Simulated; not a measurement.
# Gd4Ni4, PBE: a self-consistent calculation at fixed positions

Program: an electronic-structure code (development build), plane waves with its own PAW datasets. The cell is a known structure type with other elements put in, then strained and with its atoms displaced. It was generated, and needn't be a real material.

## Input

Lengths are in Å, energies in eV and positions fractional. Keys for the starting density, mixing and convergence are left out.

```yaml
crystal:
  lattice:
    - [7.172393, 0.006775, 0.068783]
    - [0.003993, 4.273943, -0.012297]
    - [0.053235, -0.016148, 5.600999]
  atoms:
    - { symbol: Gd, position: [0.168123, 0.317153, 0.160702] }
    - { symbol: Gd, position: [0.285732, 0.755921, 0.617736] }
    - { symbol: Gd, position: [0.700968, 0.269948, 0.341793] }
    - { symbol: Gd, position: [0.809227, 0.820374, 0.941656] }
    - { symbol: Ni, position: [0.011901, 0.271555, 0.599556] }
    - { symbol: Ni, position: [0.435528, 0.733021, 0.066793] }
    - { symbol: Ni, position: [0.547675, 0.2174, 0.839019] }
    - { symbol: Ni, position: [0.947569, 0.803847, 0.328575] }
kpoints:
  mp_grid: { grid: [3, 4, 3], shift: [0.0, 0.5, 0.5] }
magnetization:
  spin_polarized: false
scf:
  occupations: { method: fermi_dirac }
  lower_state_search: "off"
hamiltonian:
  pseudopotentials: { kind: paw }
  xc: pbe
basis:
  ecutwfc: 420
```

## Result

- Free energy: -60661.0487 eV per cell, -7582.6311 eV per atom (its zero depends on the PAW datasets)
- Energy extrapolated to zero smearing: -60659.3959 eV per cell
- Valence electrons: 144
- k-points at the start of the run: 18
- Spin: not polarised

Electrons near each atom are the smooth valence density's integral over a sphere (radii in Å: Gd 1.40, Ni 1.38). The spheres may overlap, only waves up to 11 Å⁻¹ are summed, and the values aren't ionic charges.

| Atom | Electrons |
|---|---|
| Gd 1 | 15.97 |
| Gd 2 | 15.85 |
| Gd 3 | 15.97 |
| Gd 4 | 16.09 |
| Ni 5 | 17.56 |
| Ni 6 | 17.56 |
| Ni 7 | 17.49 |
| Ni 8 | 17.82 |

Long-wave Fourier components of the smooth valence density, as its integral over the cell times exp(-iG·r), in electrons:

| h k l | d, Å | Re | Im |
|---|---|---|---|
| 1 0 0 | 7.171 | 6.50 | 3.21 |
| 0 0 1 | 5.600 | 5.40 | -7.44 |
| 1 0 1 | 4.455 | -24.4 | -9.68 |
| 1 0 -1 | 4.373 | -32.2 | 16.8 |
| 0 1 0 | 4.274 | 3.67 | -0.52 |
| 1 1 0 | 3.675 | 8.97 | 9.00 |
| 1 -1 0 | 3.668 | -6.91 | 12.3 |
| 2 0 0 | 3.586 | 12.7 | 5.27 |
| 0 1 -1 | 3.407 | -5.89 | 7.58 |
| 0 1 1 | 3.388 | 10.0 | 17.7 |
| 1 -1 1 | 3.090 | 15.9 | -6.67 |
| 1 1 1 | 3.079 | -13.5 | 9.60 |
| 1 1 -1 | 3.066 | -20.2 | 7.43 |
| 1 -1 -1 | 3.048 | 15.8 | 18.3 |

This state isn't known to be the ground state.
